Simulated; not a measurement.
# Cu4Zr2, HSE06: a self-consistent calculation at fixed positions

Program: an electronic-structure code (development build), plane waves with its own PAW datasets. The cell is a known structure type with other elements put in, at an estimated volume. It was generated, and needn't be a real material.

## Input

Lengths are in Å, energies in eV and positions fractional. Keys for the starting density, mixing and convergence are left out.

```yaml
crystal:
  lattice:
    - [0.0, 3.71445238, 0.0]
    - [5.99576145, -1.85722569, 0.0]
    - [0.0, 0.0, -3.83442308]
  atoms:
    - { symbol: Cu, position: [0.0, 0.0, 0.0], spin: 1.0 }
    - { symbol: Cu, position: [0.176, 0.352, 0.5], spin: 1.0 }
    - { symbol: Cu, position: [0.824, 0.648, 0.5], spin: 1.0 }
    - { symbol: Cu, position: [0.5, 0.0, 0.5], spin: 1.0 }
    - { symbol: Zr, position: [0.351, 0.702, 0.0] }
    - { symbol: Zr, position: [0.649, 0.298, 0.0] }
kpoints:
  mp_grid: { grid: [3, 2, 3], shift: [0, 0, 0] }
magnetization:
  spin_polarized: true
scf:
  occupations: { method: fermi_dirac }
hamiltonian:
  pseudopotentials: { kind: paw }
  xc: hse06
basis:
  ecutwfc: 420
```

## Result

The hybrid ran on the mesh above. Its free energy and density were then corrected to a 5×3×5 mesh, by adding the change that a PBE run showed between the two meshes.

- Free energy: -34867.0464 eV per cell, -5811.1744 eV per atom (its zero depends on the PAW datasets)
- Valence electrons: 100
- k-points at the start of the run: 8
- Spin: collinear
- Total spin moment of the cell: about 1.4 μB

Electrons near each atom are the smooth valence density's integral over a sphere (radii in Å: Cu 1.40, Zr 1.40). The spheres may overlap, only waves up to 11 Å⁻¹ are summed, and the values aren't ionic charges. The spin moments are the program's own, from other spheres that don't overlap.

| Atom | Electrons | Spin moment, μB |
|---|---|---|
| Cu 1 | 18.92 | 0.05 |
| Cu 2 | 18.87 | 0.07 |
| Cu 3 | 18.87 | 0.07 |
| Cu 4 | 18.91 | 0.08 |
| Zr 5 | 10.26 | 0.28 |
| Zr 6 | 10.26 | 0.28 |

Long-wave Fourier components of the smooth valence density, as its integral over the cell times exp(-iG·r), in electrons:

| h k l | d, Å | Re | Im |
|---|---|---|---|
| 0 1 0 | 5.996 | 8.35 | 0.00 |
| 0 0 1 | 3.834 | -17.0 | 0.00 |
| 1 0 0 | 3.548 | 5.71 | 0.00 |
| 1 -1 0 | 3.548 | 5.72 | 0.00 |
| 0 1 1 | 3.230 | 14.2 | 0.00 |
| 0 1 -1 | 3.230 | 14.2 | 0.00 |
| 0 2 0 | 2.998 | 11.3 | 0.00 |
| 1 1 0 | 2.721 | -17.7 | 0.00 |
| 1 -2 0 | 2.721 | -17.7 | 0.00 |
| 1 0 1 | 2.604 | 9.19 | 0.00 |
| 1 0 -1 | 2.604 | 9.19 | 0.00 |
| 1 -1 1 | 2.604 | 9.20 | 0.00 |
| 1 -1 -1 | 2.604 | 9.20 | 0.00 |
| 0 2 1 | 2.362 | 0.28 | 0.00 |

This state isn't known to be the ground state.
